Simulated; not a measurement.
# BaGaHSn, Hartree-Fock: a self-consistent calculation at fixed positions

Program: an electronic-structure code (development build), plane waves with its own PAW datasets. The cell matches entry 4124016 of the Crystallography Open Database, at 1.024 times its volume per atom.

## Input

Lengths are in Å, energies in eV and positions fractional. Keys for the starting density, mixing and convergence are left out.

```yaml
crystal:
  lattice:
    - [4.595577, 0.0, 0.0]
    - [-2.297788, 3.979886, 0.0]
    - [0.0, 0.0, 5.340506]
  atoms:
    - { symbol: Ba, position: [0.0, 0.0, 0.0] }
    - { symbol: Ga, position: [0.6667, 0.3333, 0.5509] }
    - { symbol: H, position: [0.6667, 0.3333, 0.8737] }
    - { symbol: Sn, position: [0.3333, 0.6667, 0.4424] }
kpoints:
  mp_grid: { grid: [3, 3, 2], shift: [0, 0, 0] }
magnetization:
  spin_polarized: false
scf:
  occupations: { method: fermi_dirac }
hamiltonian:
  pseudopotentials: { kind: paw }
  xc: hf
basis:
  ecutwfc: 420
```

## Result

The hybrid ran on the mesh above. Its free energy and density were then corrected to a 5×5×4 mesh, by adding the change that a PBE run showed between the two meshes.

- Free energy: -15609.2261 eV per cell, -3902.3065 eV per atom (its zero depends on the PAW datasets)
- Valence electrons: 38
- k-points at the start of the run: 8
- Spin: not polarised

Electrons near each atom are the smooth valence density's integral over a sphere (radii in Å: Ba 1.40, Ga 1.40, H 0.66, Sn 1.40). The spheres may overlap, only waves up to 11 Å⁻¹ are summed, and the values aren't ionic charges.

| Atom | Electrons |
|---|---|
| Ba 1 | 7.31 |
| Ga 2 | 12.02 |
| H 3 | 0.71 |
| Sn 4 | 12.40 |

Long-wave Fourier components of the smooth valence density, as its integral over the cell times exp(-iG·r), in electrons:

| h k l | d, Å | Re | Im |
|---|---|---|---|
| 0 0 1 | 5.340 | -14.2 | 0.10 |
| 0 1 0 | 3.980 | -5.66 | -0.89 |
| 1 0 0 | 3.980 | -5.66 | 0.89 |
| 1 -1 0 | 3.980 | -5.67 | -0.89 |
| 1 0 1 | 3.191 | 6.19 | -0.47 |
| 1 0 -1 | 3.191 | 17.7 | -0.07 |
| 0 1 1 | 3.191 | 17.7 | 0.07 |
| 0 1 -1 | 3.191 | 6.19 | 0.47 |
| 1 -1 1 | 3.191 | 17.7 | 0.07 |
| 1 -1 -1 | 3.191 | 6.20 | 0.47 |
| 0 0 2 | 2.670 | 14.9 | 0.40 |
| 1 1 0 | 2.298 | 16.2 | 0.00 |
| 1 -2 0 | 2.298 | 16.2 | 0.00 |
| 2 -1 0 | 2.298 | 16.2 | 0.00 |

This state isn't known to be the ground state.
